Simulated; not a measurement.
# Sm6N2In2, PBE +U: a self-consistent calculation at fixed positions

Program: an electronic-structure code (development build), plane waves with its own PAW datasets. The cell matches entry 1533892 of the Crystallography Open Database, at 0.977 times its volume per atom.

## Input

Lengths are in Å, energies in eV and positions fractional. Keys for the starting density, mixing and convergence are left out.

```yaml
crystal:
  lattice:
    - [4.86890857, 0.0, 0.0]
    - [0.0, 9.73781713, 0.0]
    - [0.0, 0.0, 4.86890857]
  atoms:
    - { symbol: Sm, position: [0.5, 0.25, 0.0], spin: 5.0 }
    - { symbol: Sm, position: [0.5, 0.75, 0.0], spin: -5.0 }
    - { symbol: Sm, position: [0.0, 0.25, 0.5], spin: 5.0 }
    - { symbol: Sm, position: [0.0, 0.75, 0.5], spin: -5.0 }
    - { symbol: Sm, position: [0.5, 0.0, 0.5], spin: 5.0 }
    - { symbol: Sm, position: [0.5, 0.5, 0.5], spin: -5.0 }
    - { symbol: "N", position: [0.5, 0.25, 0.5] }
    - { symbol: "N", position: [0.5, 0.75, 0.5] }
    - { symbol: In, position: [0.0, 0.0, 0.0] }
    - { symbol: In, position: [0.0, 0.5, 0.0] }
kpoints:
  mp_grid: { grid: [4, 2, 4], shift: [0.0, 0.5, 0.0] }
magnetization:
  spin_polarized: true
scf:
  occupations: { method: fermi_dirac }
hamiltonian:
  pseudopotentials: { kind: paw }
  xc: pbe
  hubbard:
    projectors: all-electron-ortho-atomic
    sites: [{ species: Sm, l: f, u: 3.21, j: 0.64 }]
basis:
  ecutwfc: 420
```

## Result

- Free energy: -61435.4353 eV per cell, -6143.5435 eV per atom (its zero depends on the PAW datasets)
- Energy extrapolated to zero smearing: -61435.1786 eV per cell
- Valence electrons: 132
- k-points at the start of the run: 16 (the crystal's symmetry wasn't imposed)
- Spin: collinear
- Total spin moment of the cell: about 0.0 μB

Electrons near each atom are the smooth valence density's integral over a sphere (radii in Å: Sm 1.40, N 1.02, In 1.40). The spheres may overlap, only waves up to 11 Å⁻¹ are summed, and the values aren't ionic charges. The spin moments are the program's own, from other spheres that don't overlap.

| Atom | Electrons | Spin moment, μB |
|---|---|---|
| Sm 1 | 13.82 | 5.27 |
| Sm 2 | 13.82 | -5.27 |
| Sm 3 | 13.81 | 5.27 |
| Sm 4 | 13.81 | -5.27 |
| Sm 5 | 13.81 | 5.25 |
| Sm 6 | 13.81 | -5.25 |
| N 7 | 4.90 | -0.09 |
| N 8 | 4.90 | 0.09 |
| In 9 | 11.57 | -0.01 |
| In 10 | 11.57 | 0.01 |

Long-wave Fourier components of the smooth valence density, as its integral over the cell times exp(-iG·r), in electrons:

| h k l | d, Å | Re | Im |
|---|---|---|---|
| 0 0 1 | 4.869 | -12.5 | 0.00 |
| 1 0 0 | 4.869 | -12.5 | 0.00 |
| 0 2 0 | 4.869 | -12.5 | 0.00 |
| 1 0 1 | 3.443 | 5.16 | 0.00 |
| 1 0 -1 | 3.443 | 5.16 | 0.00 |
| 0 2 1 | 3.443 | 5.16 | 0.00 |
| 0 2 -1 | 3.443 | 5.16 | 0.00 |
| 1 2 0 | 3.443 | 5.16 | 0.00 |
| 1 -2 0 | 3.443 | 5.16 | 0.00 |
| 1 2 1 | 2.811 | 56.3 | 0.00 |
| 1 2 -1 | 2.811 | 56.3 | 0.00 |
| 1 -2 1 | 2.811 | 56.3 | 0.00 |
| 1 -2 -1 | 2.811 | 56.3 | 0.00 |
| 0 0 2 | 2.434 | 59.3 | 0.00 |

This state isn't known to be the ground state. An open f shell has many self-consistent states, and a run often ends in a higher one.
